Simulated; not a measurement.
# In2Na2, PBEsol: a self-consistent calculation at fixed positions

Program: an electronic-structure code (development build), plane waves with its own PAW datasets. The cell is strained, with displaced atoms. It was generated, and needn't be a real material.

## Input

Lengths are in Å, energies in eV and positions fractional. Keys for the starting density, mixing and convergence are left out.

```yaml
crystal:
  lattice:
    - [-0.052265, 3.693146, 3.605938]
    - [3.524317, -0.001661, 3.555334]
    - [3.57819, 3.696414, -0.055533]
  atoms:
    - { symbol: In, position: [0.565867, 0.474685, 0.412222] }
    - { symbol: In, position: [0.794044, 0.810887, 0.69101] }
    - { symbol: Na, position: [0.060863, 0.986151, 0.011544] }
    - { symbol: Na, position: [0.290326, 0.276598, 0.196172] }
kpoints:
  mp_grid: { grid: [4, 4, 4], shift: [0.0, 0.5, 0.5] }
magnetization:
  spin_polarized: false
scf:
  occupations: { method: fermi_dirac, width: 0.0254 }
  lower_state_search: "off"
hamiltonian:
  pseudopotentials: { kind: paw }
  xc: pbesol
basis:
  ecutwfc: 420
```

## Result

- Free energy: -14002.8491 eV per cell, -3500.7123 eV per atom (its zero depends on the PAW datasets)
- Energy extrapolated to zero smearing: -14002.8489 eV per cell
- Valence electrons: 44
- k-points at the start of the run: 32
- Spin: not polarised

Electrons near each atom are the smooth valence density's integral over a sphere (radii in Å: In 1.40, Na 1.40). The spheres may overlap, only waves up to 11 Å⁻¹ are summed, and the values aren't ionic charges.

| Atom | Electrons |
|---|---|
| In 1 | 11.49 |
| In 2 | 11.48 |
| Na 3 | 8.36 |
| Na 4 | 8.34 |

Long-wave Fourier components of the smooth valence density, as its integral over the cell times exp(-iG·r), in electrons:

| h k l | d, Å | Re | Im |
|---|---|---|---|
| 0 0 1 | 4.231 | -1.82 | -3.65 |
| 1 0 0 | 4.226 | -1.16 | 3.19 |
| 0 1 0 | 4.146 | 0.28 | 0.70 |
| 1 1 1 | 4.144 | -4.29 | -7.21 |
| 1 0 1 | 3.696 | -0.75 | -3.36 |
| 1 1 0 | 3.607 | 1.86 | 3.97 |
| 0 1 1 | 3.576 | -2.00 | 4.64 |
| 0 1 -1 | 2.583 | 22.2 | -8.89 |
| 2 1 1 | 2.580 | 22.3 | -10.5 |
| 1 0 -1 | 2.578 | 19.9 | -14.6 |
| 1 1 2 | 2.571 | 22.2 | 4.30 |
| 1 -1 0 | 2.569 | 23.5 | -6.14 |
| 1 2 1 | 2.503 | 22.3 | -4.34 |
| 1 0 2 | 2.224 | 0.86 | -5.93 |

This state isn't known to be the ground state.
